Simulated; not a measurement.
# O15Ta4In4, r2SCAN: a self-consistent calculation at fixed positions

Program: an electronic-structure code (development build), plane waves with its own PAW datasets. The cell is a crystal's, with a point defect. It was generated, and needn't be a real material.

## Input

Lengths are in Å, energies in eV and positions fractional. Keys for the starting density, mixing and convergence are left out.

```yaml
crystal:
  lattice:
    - [9.977965, 0.02443, -0.30334]
    - [0.014604, 5.898719, -0.027064]
    - [-0.294359, -0.024485, 5.304031]
  atoms:
    - { symbol: O, position: [0.120157, 0.118033, 0.609729] }
    - { symbol: O, position: [0.6209, 0.105978, 0.603021] }
    - { symbol: O, position: [0.38699, 0.105693, 0.913109] }
    - { symbol: O, position: [0.885704, 0.125064, 0.904704] }
    - { symbol: O, position: [0.883244, 0.884869, 0.402915] }
    - { symbol: O, position: [0.123279, 0.874789, 0.094055] }
    - { symbol: O, position: [0.616931, 0.877059, 0.088662] }
    - { symbol: O, position: [0.14458, 0.389504, 0.066957] }
    - { symbol: O, position: [0.64706, 0.388655, 0.064215] }
    - { symbol: O, position: [0.358853, 0.392662, 0.437171] }
    - { symbol: O, position: [0.849073, 0.400576, 0.442632] }
    - { symbol: O, position: [0.354832, 0.60118, 0.942562] }
    - { symbol: O, position: [0.86112, 0.609901, 0.939601] }
    - { symbol: O, position: [0.145031, 0.60669, 0.555775] }
    - { symbol: O, position: [0.646435, 0.583597, 0.57339] }
    - { symbol: Ta, position: [0.241506, 0.678491, 0.254997] }
    - { symbol: Ta, position: [0.743757, 0.684724, 0.25045] }
    - { symbol: Ta, position: [0.246574, 0.323293, 0.752071] }
    - { symbol: Ta, position: [0.74767, 0.318277, 0.744344] }
    - { symbol: In, position: [0.995541, 0.190705, 0.245104] }
    - { symbol: In, position: [0.489438, 0.174167, 0.260404] }
    - { symbol: In, position: [0.99498, 0.833763, 0.75565] }
    - { symbol: In, position: [0.491677, 0.827319, 0.75135] }
kpoints:
  mp_grid: { grid: [2, 3, 4], shift: [0.5, 0.0, 0.0] }
magnetization:
  spin_polarized: false
scf:
  occupations: { method: methfessel_paxton, width: 0.0493 }
  lower_state_search: "off"
hamiltonian:
  pseudopotentials: { kind: paw }
  xc: r2scan
basis:
  ecutwfc: 500
```

## Result

- Free energy: -70769.1188 eV per cell, -3076.9182 eV per atom (its zero depends on the PAW datasets)
- Energy extrapolated to zero smearing: -70769.1188 eV per cell
- Valence electrons: 194
- k-points at the start of the run: 12
- Spin: not polarised

Electrons near each atom are the smooth valence density's integral over a sphere (radii in Å: O 0.95, Ta 1.40, In 1.40). The spheres may overlap, only waves up to 11 Å⁻¹ are summed, and the values aren't ionic charges.

| Atom | Electrons |
|---|---|
| O 1 | 5.78 |
| O 2 | 5.78 |
| O 3 | 5.75 |
| O 4 | 5.81 |
| O 5 | 5.76 |
| O 6 | 5.82 |
| O 7 | 5.80 |
| O 8 | 5.73 |
| O 9 | 5.70 |
| O 10 | 5.72 |
| O 11 | 5.75 |
| O 12 | 5.71 |
| O 13 | 5.70 |
| O 14 | 5.74 |
| O 15 | 5.73 |
| Ta 16 | 11.44 |
| Ta 17 | 11.46 |
| Ta 18 | 11.43 |
| Ta 19 | 11.64 |
| In 20 | 11.36 |
| In 21 | 11.41 |
| In 22 | 11.44 |
| In 23 | 11.40 |

Long-wave Fourier components of the smooth valence density, as its integral over the cell times exp(-iG·r), in electrons:

| h k l | d, Å | Re | Im |
|---|---|---|---|
| 1 0 0 | 9.946 | 4.36 | 3.34 |
| 0 1 0 | 5.899 | -4.74 | -4.44 |
| 0 0 1 | 5.293 | 4.87 | 3.59 |
| 1 1 0 | 5.083 | 0.04 | 4.75 |
| 1 -1 0 | 5.064 | 3.70 | 0.09 |
| 2 0 0 | 4.973 | -4.96 | -4.03 |
| 1 0 -1 | 4.848 | -3.09 | -1.23 |
| 1 0 1 | 4.514 | -0.96 | -5.61 |
| 0 1 -1 | 3.957 | 2.36 | -0.28 |
| 0 1 1 | 3.922 | 5.65 | 7.34 |
| 2 1 0 | 3.810 | 43.3 | -1.87 |
| 2 -1 0 | 3.794 | 35.7 | -0.61 |
| 2 0 -1 | 3.790 | 4.26 | 3.08 |
| 1 1 -1 | 3.764 | -4.92 | -6.62 |

This state isn't known to be the ground state.
